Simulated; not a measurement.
# Er3GdBi2, PBE: a self-consistent calculation at fixed positions

Program: an electronic-structure code (development build), plane waves with its own PAW datasets. The cell is a known structure type with other elements put in, then strained and with its atoms displaced. It was generated, and needn't be a real material.

## Input

Lengths are in Å, energies in eV and positions fractional. Keys for the starting density, mixing and convergence are left out.

```yaml
crystal:
  lattice:
    - [2.587372, 4.40749, -0.003953]
    - [-2.547717, 4.384595, 0.007351]
    - [-0.017937, 0.003113, 7.973573]
  atoms:
    - { symbol: Er, position: [0.330486, 0.337578, 0.637925] }
    - { symbol: Er, position: [0.667566, 0.658265, 0.355703] }
    - { symbol: Er, position: [0.983741, 0.997393, 0.495347] }
    - { symbol: Gd, position: [0.999907, 0.988283, 0.991194] }
    - { symbol: Bi, position: [0.360531, 0.316086, 0.247934] }
    - { symbol: Bi, position: [0.660365, 0.674745, 0.747977] }
kpoints:
  mp_grid: { grid: [4, 4, 3], shift: [0.0, 0.0, 0.0] }
magnetization:
  spin_polarized: false
scf:
  occupations: { method: fermi_dirac }
  lower_state_search: "off"
hamiltonian:
  pseudopotentials: { kind: paw }
  xc: pbe
basis:
  ecutwfc: 420
```

## Result

- Free energy: -70379.5454 eV per cell, -11729.9242 eV per atom (its zero depends on the PAW datasets)
- Energy extrapolated to zero smearing: -70378.3522 eV per cell
- Valence electrons: 114
- k-points at the start of the run: 26
- Spin: not polarised

Electrons near each atom are the smooth valence density's integral over a sphere (radii in Å: Er 1.40, Gd 1.40, Bi 1.40). The spheres may overlap, only waves up to 11 Å⁻¹ are summed, and the values aren't ionic charges.

| Atom | Electrons |
|---|---|
| Er 1 | 20.18 |
| Er 2 | 20.19 |
| Er 3 | 20.18 |
| Gd 4 | 15.76 |
| Bi 5 | 13.04 |
| Bi 6 | 13.04 |

Long-wave Fourier components of the smooth valence density, as its integral over the cell times exp(-iG·r), in electrons:

| h k l | d, Å | Re | Im |
|---|---|---|---|
| 0 0 1 | 7.973 | -30.0 | -0.21 |
| 1 0 0 | 4.451 | 0.94 | 2.57 |
| 0 1 0 | 4.417 | 2.90 | 0.77 |
| 1 1 0 | 4.396 | 3.80 | 3.17 |
| 0 0 2 | 3.987 | 2.52 | 1.62 |
| 1 0 -1 | 3.893 | -0.11 | -3.05 |
| 1 0 1 | 3.881 | 12.8 | 0.23 |
| 0 1 1 | 3.871 | 10.9 | 1.21 |
| 0 1 -1 | 3.857 | 3.37 | 0.81 |
| 1 1 1 | 3.851 | 0.81 | -1.76 |
| 1 1 -1 | 3.848 | 11.2 | -0.42 |
| 1 0 -2 | 2.975 | 61.7 | -2.28 |
| 0 1 2 | 2.966 | 10.4 | 2.25 |
| 1 0 2 | 2.965 | 11.9 | 2.11 |

This state isn't known to be the ground state.
